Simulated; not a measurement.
# Bi2Ni2O10C2, r2SCAN: a self-consistent calculation at fixed positions

Program: an electronic-structure code (development build), plane waves with its own PAW datasets. The cell is a known structure type with other elements put in, at an estimated volume. It was generated, and needn't be a real material.

## Input

Lengths are in Å, energies in eV and positions fractional. Keys for the starting density, mixing and convergence are left out.

```yaml
crystal:
  lattice:
    - [3.72514336, 5.35653052, 0.0]
    - [-3.53358758, 5.35653052, 0.0]
    - [-1.78738851, -0.52747148, 4.69391322]
  atoms:
    - { symbol: Bi, position: [0.9552, 0.275, 0.8972] }
    - { symbol: Bi, position: [0.0448, 0.725, 0.1028] }
    - { symbol: Ni, position: [0.725, 0.1388, 0.323] }
    - { symbol: Ni, position: [0.275, 0.8612, 0.677] }
    - { symbol: O, position: [0.926, 0.003, 0.7331] }
    - { symbol: O, position: [0.074, 0.997, 0.2669] }
    - { symbol: C, position: [0.3761, 0.3219, 0.6492] }
    - { symbol: C, position: [0.6239, 0.6781, 0.3508] }
    - { symbol: O, position: [0.236, 0.555, 0.614] }
    - { symbol: O, position: [0.764, 0.445, 0.386] }
    - { symbol: O, position: [0.2954, 0.1625, 0.757] }
    - { symbol: O, position: [0.7046, 0.8375, 0.243] }
    - { symbol: O, position: [0.458, 0.25, 0.399] }
    - { symbol: O, position: [0.542, 0.75, 0.601] }
    - { symbol: O, position: [0.5919, 0.2893, 0.9002] }
    - { symbol: O, position: [0.4081, 0.7107, 0.0998] }
kpoints:
  mp_grid: { grid: [3, 3, 4], shift: [0.5, 0.0, 0.0] }
magnetization:
  spin_polarized: false
scf:
  occupations: { method: gaussian, width: 0.0463 }
  lower_state_search: "off"
hamiltonian:
  pseudopotentials: { kind: paw }
  xc: r2scan
basis:
  ecutwfc: 500
```

## Result

- Free energy: -42688.6089 eV per cell, -2668.0381 eV per atom (its zero depends on the PAW datasets)
- Energy extrapolated to zero smearing: -42688.6011 eV per cell
- Valence electrons: 134
- k-points at the start of the run: 19
- Spin: not polarised

Electrons near each atom are the smooth valence density's integral over a sphere (radii in Å: Bi 1.40, Ni 1.38, O 0.95, C 1.06). The spheres may overlap, only waves up to 11 Å⁻¹ are summed, and the values aren't ionic charges.

| Atom | Electrons |
|---|---|
| Bi 1 | 12.78 |
| Bi 2 | 12.78 |
| Ni 3 | 17.94 |
| Ni 4 | 17.94 |
| O 5 | 5.76 |
| O 6 | 5.76 |
| C 7 | 4.70 |
| C 8 | 4.70 |
| O 9 | 5.83 |
| O 10 | 5.83 |
| O 11 | 5.78 |
| O 12 | 5.78 |
| O 13 | 5.70 |
| O 14 | 5.70 |
| O 15 | 5.73 |
| O 16 | 5.73 |

Long-wave Fourier components of the smooth valence density, as its integral over the cell times exp(-iG·r), in electrons:

| h k l | d, Å | Re | Im |
|---|---|---|---|
| 0 1 0 | 5.784 | 18.2 | 0.00 |
| 1 0 0 | 5.664 | 0.91 | 0.00 |
| 1 1 0 | 5.323 | 29.2 | 0.00 |
| 0 0 1 | 4.694 | -8.37 | 0.00 |
| 1 0 -1 | 4.479 | -14.2 | 0.00 |
| 0 1 1 | 4.170 | -3.89 | 0.00 |
| 1 1 -1 | 3.733 | -22.1 | 0.00 |
| 1 -1 0 | 3.394 | -17.4 | 0.00 |
| 1 -1 -1 | 3.376 | -1.23 | 0.00 |
| 1 1 1 | 3.340 | 19.0 | 0.00 |
| 0 1 -1 | 3.278 | -4.98 | 0.00 |
| 1 2 0 | 3.175 | 24.7 | 0.00 |
| 2 1 0 | 3.116 | -2.89 | 0.00 |
| 1 0 1 | 3.112 | 45.1 | 0.00 |

This state isn't known to be the ground state.
